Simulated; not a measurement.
# Co4Y2, r2SCAN: a self-consistent calculation at fixed positions

Program: an electronic-structure code (development build), plane waves with its own PAW datasets. The cell is a known structure type with other elements put in, at an estimated volume. It was generated, and needn't be a real material.

## Input

Lengths are in Å, energies in eV and positions fractional. Keys for the starting density, mixing and convergence are left out.

```yaml
crystal:
  lattice:
    - [0.0, 3.659166, 3.659166]
    - [3.659166, 0.0, 3.659166]
    - [3.659166, 3.659166, 0.0]
  atoms:
    - { symbol: Co, position: [0.625, 0.625, 0.625] }
    - { symbol: Co, position: [0.125, 0.625, 0.625] }
    - { symbol: Co, position: [0.625, 0.625, 0.125] }
    - { symbol: Co, position: [0.625, 0.125, 0.625] }
    - { symbol: "Y", position: [0.0, 0.0, 0.0] }
    - { symbol: "Y", position: [0.25, 0.25, 0.25] }
kpoints:
  mp_grid: { grid: [4, 4, 4], shift: [0.0, 0.0, 0.0] }
magnetization:
  spin_polarized: false
scf:
  occupations: { method: fermi_dirac }
  lower_state_search: "off"
hamiltonian:
  pseudopotentials: { kind: paw }
  xc: r2scan
basis:
  ecutwfc: 500
```

## Result

- Free energy: -28244.9304 eV per cell, -4707.4884 eV per atom (its zero depends on the PAW datasets)
- Energy extrapolated to zero smearing: -28244.7771 eV per cell
- Valence electrons: 90
- k-points at the start of the run: 8
- Spin: not polarised

Electrons near each atom are the smooth valence density's integral over a sphere (radii in Å: Co 1.39, Y 1.40). The spheres may overlap, only waves up to 11 Å⁻¹ are summed, and the values aren't ionic charges.

| Atom | Electrons |
|---|---|
| Co 1 | 16.67 |
| Co 2 | 16.67 |
| Co 3 | 16.67 |
| Co 4 | 16.67 |
| Y 5 | 9.01 |
| Y 6 | 9.01 |

Long-wave Fourier components of the smooth valence density, as its integral over the cell times exp(-iG·r), in electrons:

| h k l | d, Å | Re | Im |
|---|---|---|---|
| 0 1 0 | 4.225 | -13.3 | 13.3 |
| 1 0 0 | 4.225 | -13.3 | 13.3 |
| 0 0 1 | 4.225 | -13.3 | 13.3 |
| 1 1 1 | 4.225 | -13.3 | -13.3 |
| 1 -1 0 | 2.587 | 8.59 | 0.00 |
| 0 1 -1 | 2.587 | 8.59 | 0.00 |
| 1 0 -1 | 2.587 | 8.59 | 0.00 |
| 1 2 1 | 2.587 | 8.59 | 0.00 |
| 2 1 1 | 2.587 | 8.59 | 0.00 |
| 1 1 2 | 2.587 | 8.59 | 0.00 |
| 1 -1 1 | 2.207 | 18.1 | -18.1 |
| 1 -1 -1 | 2.207 | 18.1 | 18.1 |
| 0 2 1 | 2.207 | 18.1 | 18.1 |
| 1 1 -1 | 2.207 | 18.1 | -18.1 |

This state isn't known to be the ground state.
